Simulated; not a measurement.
# Cr6Ga2, PBE +U: a self-consistent calculation at fixed positions

Program: an electronic-structure code (development build), plane waves with its own PAW datasets. The cell is strained, with displaced atoms. It was generated, and needn't be a real material.

## Input

Lengths are in Å, energies in eV and positions fractional. Keys for the starting density, mixing and convergence are left out.

```yaml
crystal:
  lattice:
    - [4.725776, -0.000688, 0.001711]
    - [-0.000688, 4.691866, 0.017035]
    - [0.001711, 0.017035, 4.685427]
  atoms:
    - { symbol: Cr, position: [0.212495, 0.955726, 0.544041] }
    - { symbol: Cr, position: [0.481402, 0.7697, 0.979431] }
    - { symbol: Cr, position: [0.756922, 0.97247, 0.497202] }
    - { symbol: Cr, position: [0.480674, 0.23626, 0.00394] }
    - { symbol: Cr, position: [0.992003, 0.491394, 0.744118] }
    - { symbol: Cr, position: [0.007807, 0.518435, 0.23892] }
    - { symbol: Ga, position: [0.000672, 0.00352, 0.978974] }
    - { symbol: Ga, position: [0.502188, 0.520025, 0.462455] }
kpoints:
  mp_grid: { grid: [4, 4, 4], shift: [0.5, 0.0, 0.0] }
magnetization:
  spin_polarized: false
scf:
  occupations: { method: fermi_dirac }
  lower_state_search: "off"
hamiltonian:
  pseudopotentials: { kind: paw }
  xc: pbe
  hubbard:
    projectors: all-electron-ortho-atomic
    sites: [{ species: Cr, l: d, u_eff: 6.93 }]
basis:
  ecutwfc: 420
```

## Result

- Free energy: -27787.2971 eV per cell, -3473.4121 eV per atom (its zero depends on the PAW datasets)
- Energy extrapolated to zero smearing: -27787.2431 eV per cell
- Valence electrons: 110
- k-points at the start of the run: 32
- Spin: not polarised

Electrons near each atom are the smooth valence density's integral over a sphere (radii in Å: Cr 1.40, Ga 1.40). The spheres may overlap, only waves up to 11 Å⁻¹ are summed, and the values aren't ionic charges.

| Atom | Electrons |
|---|---|
| Cr 1 | 13.97 |
| Cr 2 | 13.85 |
| Cr 3 | 13.68 |
| Cr 4 | 13.57 |
| Cr 5 | 13.67 |
| Cr 6 | 13.72 |
| Ga 7 | 12.79 |
| Ga 8 | 12.63 |

Eigenvalues of the Hubbard occupation matrices (for one spin):

- Cr 1 3d: 0.11 0.12 0.71 0.81 0.88
- Cr 2 3d: 0.08 0.11 0.71 0.83 0.86
- Cr 3 3d: 0.18 0.21 0.25 0.93 0.95
- Cr 4 3d: 0.15 0.17 0.31 0.93 0.95
- Cr 5 3d: 0.12 0.15 0.43 0.92 0.92
- Cr 6 3d: 0.10 0.13 0.54 0.89 0.91

Long-wave Fourier components of the smooth valence density, as its integral over the cell times exp(-iG·r), in electrons:

| h k l | d, Å | Re | Im |
|---|---|---|---|
| 1 0 0 | 4.726 | 3.42 | -2.45 |
| 0 1 0 | 4.692 | 2.03 | 7.11 |
| 0 0 1 | 4.685 | 0.91 | 3.11 |
| 1 -1 0 | 3.330 | -1.15 | 0.10 |
| 1 1 0 | 3.329 | 0.76 | -0.17 |
| 1 0 1 | 3.329 | -1.27 | -0.06 |
| 0 1 1 | 3.327 | 1.18 | 0.34 |
| 1 0 -1 | 3.326 | -5.37 | -6.35 |
| 0 1 -1 | 3.303 | 1.70 | -11.8 |
| 1 1 1 | 2.721 | 0.76 | -0.12 |
| 1 -1 -1 | 2.720 | -4.24 | 0.13 |
| 1 -1 1 | 2.708 | -2.55 | -2.40 |
| 1 1 -1 | 2.707 | -10.7 | -0.78 |
| 2 0 0 | 2.363 | 31.7 | 0.58 |

A later search on this cell and these settings reached a lower state, so the state above isn't the ground state.
